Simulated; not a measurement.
# Co3YbB2, PBE: a self-consistent calculation at fixed positions

Program: an electronic-structure code (development build), plane waves with its own PAW datasets. The cell is disordered. It was generated, and needn't be a real material.

## Input

Lengths are in Å, energies in eV and positions fractional. Keys for the starting density, mixing and convergence are left out.

```yaml
crystal:
  lattice:
    - [3.480688, 0.797157, 0.032161]
    - [0.033363, 4.078753, 0.433733]
    - [-0.100014, -0.79238, 4.839126]
  atoms:
    - { symbol: Co, position: [0.313257, 0.742962, 0.165647] }
    - { symbol: Co, position: [0.318018, 0.737774, 0.630311] }
    - { symbol: Co, position: [0.876787, 0.51851, 0.858704] }
    - { symbol: Yb, position: [0.945649, 0.335718, 0.358581] }
    - { symbol: B, position: [0.752479, 0.935095, 0.079017] }
    - { symbol: B, position: [0.313334, 0.127942, 0.926015] }
kpoints:
  mp_grid: { grid: [5, 5, 4], shift: [0.5, 0.5, 0.0] }
magnetization:
  spin_polarized: false
scf:
  occupations: { method: fermi_dirac }
  lower_state_search: "off"
hamiltonian:
  pseudopotentials: { kind: paw }
  xc: pbe
basis:
  ecutwfc: 420
```

## Result

- Free energy: -29482.7917 eV per cell, -4913.7986 eV per atom (its zero depends on the PAW datasets)
- Energy extrapolated to zero smearing: -29482.6631 eV per cell
- Valence electrons: 81
- k-points at the start of the run: 51
- Spin: not polarised

Electrons near each atom are the smooth valence density's integral over a sphere (radii in Å: Co 1.39, Yb 1.40, B 1.15). The spheres may overlap, only waves up to 11 Å⁻¹ are summed, and the values aren't ionic charges.

| Atom | Electrons |
|---|---|
| Co 1 | 17.56 |
| Co 2 | 16.99 |
| Co 3 | 17.38 |
| Yb 4 | 22.58 |
| B 5 | 3.22 |
| B 6 | 2.99 |

Long-wave Fourier components of the smooth valence density, as its integral over the cell times exp(-iG·r), in electrons:

| h k l | d, Å | Re | Im |
|---|---|---|---|
| 0 0 1 | 4.894 | -2.03 | -6.24 |
| 0 1 0 | 3.987 | -22.4 | 13.2 |
| 1 0 0 | 3.472 | 15.1 | -9.21 |
| 0 1 -1 | 3.164 | 9.81 | 11.1 |
| 0 1 1 | 3.022 | -9.90 | 3.53 |
| 1 1 0 | 2.978 | 8.59 | -31.6 |
| 1 0 -1 | 2.880 | -0.25 | 8.82 |
| 1 0 1 | 2.786 | -6.11 | -0.61 |
| 1 1 -1 | 2.620 | -1.39 | 12.6 |
| 1 1 1 | 2.473 | -12.5 | -0.68 |
| 0 0 2 | 2.447 | -10.4 | 3.87 |
| 1 -1 0 | 2.364 | -36.3 | 10.3 |
| 1 -1 1 | 2.132 | 16.9 | -7.13 |
| 0 1 -2 | 2.131 | -24.7 | 11.4 |

This state isn't known to be the ground state.
